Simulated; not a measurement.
# PtSe2, PBE: a self-consistent calculation at fixed positions

Program: an electronic-structure code (development build), plane waves with its own PAW datasets. The cell is strained, with displaced atoms. It was generated, and needn't be a real material.

## Input

Lengths are in Å, energies in eV and positions fractional. Keys for the starting density, mixing and convergence are left out.

```yaml
crystal:
  lattice:
    - [1.823193, 3.117718, 0.024469]
    - [-1.834096, 3.124013, 0.009312]
    - [0.020604, 0.026514, 4.881965]
  atoms:
    - { symbol: Pt, position: [0.101527, 0.930186, 0.046244] }
    - { symbol: Se, position: [0.20479, 0.411139, 0.251057] }
    - { symbol: Se, position: [0.713266, 0.736985, 0.763536] }
kpoints:
  mp_grid: { grid: [6, 6, 4], shift: [0.5, 0.0, 0.0] }
magnetization:
  spin_polarized: false
scf:
  occupations: { method: fermi_dirac }
  lower_state_search: "off"
hamiltonian:
  pseudopotentials: { kind: paw }
  xc: pbe
basis:
  ecutwfc: 420
```

## Result

- Free energy: -23458.0652 eV per cell, -7819.3551 eV per atom (its zero depends on the PAW datasets)
- Energy extrapolated to zero smearing: -23458.0373 eV per cell
- Valence electrons: 50
- k-points at the start of the run: 72
- Spin: not polarised

Electrons near each atom are the smooth valence density's integral over a sphere (radii in Å: Pt 1.40, Se 1.40). The spheres may overlap, only waves up to 11 Å⁻¹ are summed, and the values aren't ionic charges.

| Atom | Electrons |
|---|---|
| Pt 1 | 17.95 |
| Se 2 | 16.19 |
| Se 3 | 15.27 |

Long-wave Fourier components of the smooth valence density, as its integral over the cell times exp(-iG·r), in electrons:

| h k l | d, Å | Re | Im |
|---|---|---|---|
| 0 0 1 | 4.882 | 15.0 | -4.23 |
| 0 1 0 | 3.160 | -0.18 | 10.0 |
| 1 0 0 | 3.151 | 9.59 | -6.52 |
| 1 1 0 | 3.121 | -7.82 | 1.79 |
| 1 0 1 | 2.663 | -13.8 | -11.9 |
| 0 1 -1 | 2.655 | 22.2 | -0.30 |
| 0 1 1 | 2.651 | -5.71 | 9.99 |
| 1 1 1 | 2.642 | 17.3 | -6.81 |
| 1 0 -1 | 2.632 | 27.8 | 2.66 |
| 1 1 -1 | 2.616 | -0.95 | 2.55 |
| 0 0 2 | 2.441 | -11.4 | -3.06 |
| 1 0 2 | 1.942 | 0.43 | -5.98 |
| 0 1 -2 | 1.933 | 11.4 | 1.96 |
| 1 1 2 | 1.933 | 17.2 | -8.19 |

This state isn't known to be the ground state.
